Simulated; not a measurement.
# Si4Gd6Co3, PBE: a self-consistent calculation at fixed positions

Program: an electronic-structure code (development build), plane waves with its own PAW datasets. The system is an isolated atom, molecule or cluster in a periodic box.

## Input

Lengths are in Å, energies in eV and positions fractional. Keys for the starting density, mixing and convergence are left out.

```yaml
crystal:
  lattice:
    - [13.044552, 0.0, 0.0]
    - [0.0, 12.395697, 0.0]
    - [0.0, 0.0, 13.79401]
  atoms:
    - { symbol: Si, position: [0.492046553, 0.625631906, 0.337726564] }
    - { symbol: Gd, position: [0.379904814, 0.299661399, 0.445589775] }
    - { symbol: Gd, position: [0.693193535, 0.561237083, 0.424606393] }
    - { symbol: Gd, position: [0.538095054, 0.420192854, 0.269284416] }
    - { symbol: Co, position: [0.610654227, 0.357748389, 0.470600246] }
    - { symbol: Si, position: [0.715244198, 0.41458209, 0.599099274] }
    - { symbol: Si, position: [0.490894167, 0.475695244, 0.48356987] }
    - { symbol: Gd, position: [0.453308751, 0.700338601, 0.547983555] }
    - { symbol: Gd, position: [0.284755802, 0.567334607, 0.398307994] }
    - { symbol: Co, position: [0.372449442, 0.493028732, 0.598420214] }
    - { symbol: Si, position: [0.480534914, 0.539884783, 0.730715584] }
    - { symbol: Gd, position: [0.519416654, 0.323189462, 0.66640391] }
    - { symbol: Co, position: [0.591573856, 0.534450697, 0.614519623] }
kpoints:
  mp_grid: { grid: [1, 1, 1], shift: [0.0, 0.0, 0.0] }
magnetization:
  spin_polarized: false
scf:
  occupations: { method: fermi_dirac }
  lower_state_search: "off"
hamiltonian:
  pseudopotentials: { kind: paw }
  xc: pbe
total_charge: 1
basis:
  ecutwfc: 420
```

## Result

- Free energy: -73863.1641 eV per cell, -5681.7819 eV per atom (its zero depends on the PAW datasets)
- Energy extrapolated to zero smearing: -73860.3632 eV per cell
- Valence electrons: 174
- k-points at the start of the run: 1
- Spin: not polarised

Electrons near each atom are the smooth valence density's integral over a sphere (radii in Å: Si 1.40, Gd 1.40, Co 1.39). The spheres may overlap, only waves up to 11 Å⁻¹ are summed, and the values aren't ionic charges.

| Atom | Electrons |
|---|---|
| Si 1 | 3.16 |
| Gd 2 | 15.89 |
| Gd 3 | 15.88 |
| Gd 4 | 15.87 |
| Co 5 | 16.71 |
| Si 6 | 3.25 |
| Si 7 | 3.90 |
| Gd 8 | 15.86 |
| Gd 9 | 15.84 |
| Co 10 | 16.59 |
| Si 11 | 3.27 |
| Gd 12 | 15.87 |
| Co 13 | 16.96 |

Long-wave Fourier components of the smooth valence density, as its integral over the cell times exp(-iG·r), in electrons:

| h k l | d, Å | Re | Im |
|---|---|---|---|
| 0 0 1 | 13.794 | -125 | -0.90 |
| 1 0 0 | 13.045 | -123 | -0.56 |
| 0 1 0 | 12.396 | -122 | -19.1 |
| 1 0 1 | 9.478 | 82.3 | -4.71 |
| 1 0 -1 | 9.478 | 85.8 | 10.5 |
| 0 1 1 | 9.220 | 84.5 | 11.8 |
| 0 1 -1 | 9.220 | 84.9 | 5.58 |
| 1 1 0 | 8.986 | 88.0 | 15.2 |
| 1 -1 0 | 8.986 | 75.9 | -24.3 |
| 1 1 1 | 7.529 | -53.5 | -1.89 |
| 1 1 -1 | 7.529 | -58.9 | -10.9 |
| 1 -1 1 | 7.529 | -53.5 | 13.6 |
| 1 -1 -1 | 7.529 | -45.9 | 9.06 |
| 0 0 2 | 6.897 | 37.9 | -6.26 |

This state isn't known to be the ground state.
